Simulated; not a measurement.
# Se2CrK, PBE: a self-consistent calculation at fixed positions

Program: an electronic-structure code (development build), plane waves with its own PAW datasets. The cell is strained, with displaced atoms. It was generated, and needn't be a real material.

## Input

Lengths are in Å, energies in eV and positions fractional. Keys for the starting density, mixing and convergence are left out.

```yaml
crystal:
  lattice:
    - [-0.004696, 3.750509, 0.002294]
    - [3.182527, -1.879321, -0.033209]
    - [-0.988895, 1.872146, -7.287989]
  atoms:
    - { symbol: Se, position: [0.802256, 0.736909, 0.200183] }
    - { symbol: Se, position: [0.160166, 0.261512, 0.830239] }
    - { symbol: Cr, position: [0.451173, 0.031821, 0.031915] }
    - { symbol: K, position: [0.051564, 0.528615, 0.493041] }
kpoints:
  mp_grid: { grid: [6, 6, 3], shift: [0.5, 0.5, 0.5] }
magnetization:
  spin_polarized: false
scf:
  occupations: { method: fermi_dirac }
  lower_state_search: "off"
hamiltonian:
  pseudopotentials: { kind: paw }
  xc: pbe
basis:
  ecutwfc: 420
```

## Result

- Free energy: -15855.2441 eV per cell, -3963.8110 eV per atom (its zero depends on the PAW datasets)
- Energy extrapolated to zero smearing: -15855.1466 eV per cell
- Valence electrons: 55
- k-points at the start of the run: 54
- Spin: not polarised

Electrons near each atom are the smooth valence density's integral over a sphere (radii in Å: Se 1.40, Cr 1.40, K 1.40). The spheres may overlap, only waves up to 11 Å⁻¹ are summed, and the values aren't ionic charges.

| Atom | Electrons |
|---|---|
| Se 1 | 15.28 |
| Se 2 | 15.06 |
| Cr 3 | 13.42 |
| K 4 | 7.94 |

Long-wave Fourier components of the smooth valence density, as its integral over the cell times exp(-iG·r), in electrons:

| h k l | d, Å | Re | Im |
|---|---|---|---|
| 0 0 1 | 7.299 | 16.6 | -4.03 |
| 0 0 2 | 3.649 | -1.05 | -0.37 |
| 1 -1 1 | 3.194 | -6.62 | -3.56 |
| 1 0 0 | 3.188 | 5.50 | -3.50 |
| 0 1 0 | 3.156 | 2.55 | -0.98 |
| 1 -1 0 | 3.111 | 5.71 | -1.76 |
| 1 0 1 | 3.103 | 7.76 | 0.91 |
| 0 1 -1 | 3.037 | -6.27 | -3.22 |
| 0 1 1 | 2.774 | 31.0 | -5.77 |
| 1 -1 2 | 2.771 | -33.2 | 0.86 |
| 1 0 -1 | 2.769 | -25.3 | -5.49 |
| 1 -1 -1 | 2.616 | 13.4 | -3.08 |
| 1 0 2 | 2.609 | 2.91 | -0.79 |
| 0 1 -2 | 2.549 | -8.75 | 0.22 |

This state isn't known to be the ground state.
